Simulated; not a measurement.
# Au3Y3In3, PBE: a self-consistent calculation at fixed positions

Program: an electronic-structure code (development build), plane waves with its own PAW datasets. The cell is strained, with displaced atoms. It was generated, and needn't be a real material.

## Input

Lengths are in Å, energies in eV and positions fractional. Keys for the starting density, mixing and convergence are left out.

```yaml
crystal:
  lattice:
    - [3.791669, 6.539281, 0.227499]
    - [-3.980188, 6.648123, -0.008883]
    - [0.120081, 0.064118, 3.899287]
  atoms:
    - { symbol: Au, position: [0.395402, 0.315604, 0.989666] }
    - { symbol: Au, position: [0.644777, 0.670094, 0.980295] }
    - { symbol: "Y", position: [0.594751, 0.393467, 0.521852] }
    - { symbol: "Y", position: [0.412242, 0.009752, 0.479927] }
    - { symbol: "Y", position: [0.958884, 0.59755, 0.527326] }
    - { symbol: Au, position: [0.001354, 0.982694, 0.543483] }
    - { symbol: In, position: [0.24278, 0.768163, 0.044202] }
    - { symbol: In, position: [0.772125, 0.989799, 0.983896] }
    - { symbol: In, position: [0.014191, 0.22379, 0.051062] }
kpoints:
  mp_grid: { grid: [3, 3, 5], shift: [0.0, 0.0, 0.0] }
magnetization:
  spin_polarized: false
scf:
  occupations: { method: fermi_dirac }
  lower_state_search: "off"
hamiltonian:
  pseudopotentials: { kind: paw }
  xc: pbe
basis:
  ecutwfc: 420
```

## Result

- Free energy: -67791.8339 eV per cell, -7532.4260 eV per atom (its zero depends on the PAW datasets)
- Energy extrapolated to zero smearing: -67791.7857 eV per cell
- Valence electrons: 129
- k-points at the start of the run: 23
- Spin: not polarised

Electrons near each atom are the smooth valence density's integral over a sphere (radii in Å: Au 1.40, Y 1.40, In 1.40). The spheres may overlap, only waves up to 11 Å⁻¹ are summed, and the values aren't ionic charges.

| Atom | Electrons |
|---|---|
| Au 1 | 18.01 |
| Au 2 | 18.00 |
| Y 3 | 9.00 |
| Y 4 | 8.87 |
| Y 5 | 8.85 |
| Au 6 | 18.28 |
| In 7 | 11.67 |
| In 8 | 11.84 |
| In 9 | 11.60 |

Long-wave Fourier components of the smooth valence density, as its integral over the cell times exp(-iG·r), in electrons:

| h k l | d, Å | Re | Im |
|---|---|---|---|
| 0 1 0 | 6.775 | 11.0 | 1.01 |
| 1 0 0 | 6.600 | -0.05 | 4.46 |
| 1 1 0 | 6.589 | 11.6 | 1.35 |
| 0 0 1 | 3.892 | 21.2 | 3.24 |
| 1 -1 0 | 3.879 | 27.6 | -5.29 |
| 1 2 0 | 3.872 | 27.3 | 4.98 |
| 2 1 0 | 3.775 | 20.0 | -10.4 |
| 1 0 1 | 3.460 | -22.3 | 0.29 |
| 0 1 -1 | 3.429 | -8.21 | -0.86 |
| 1 1 1 | 3.403 | -10.7 | 0.37 |
| 0 2 0 | 3.387 | -1.69 | 1.15 |
| 0 1 1 | 3.323 | -11.1 | -0.29 |
| 1 1 -1 | 3.302 | -2.45 | -1.11 |
| 2 0 0 | 3.300 | 14.5 | 2.44 |

This state isn't known to be the ground state.
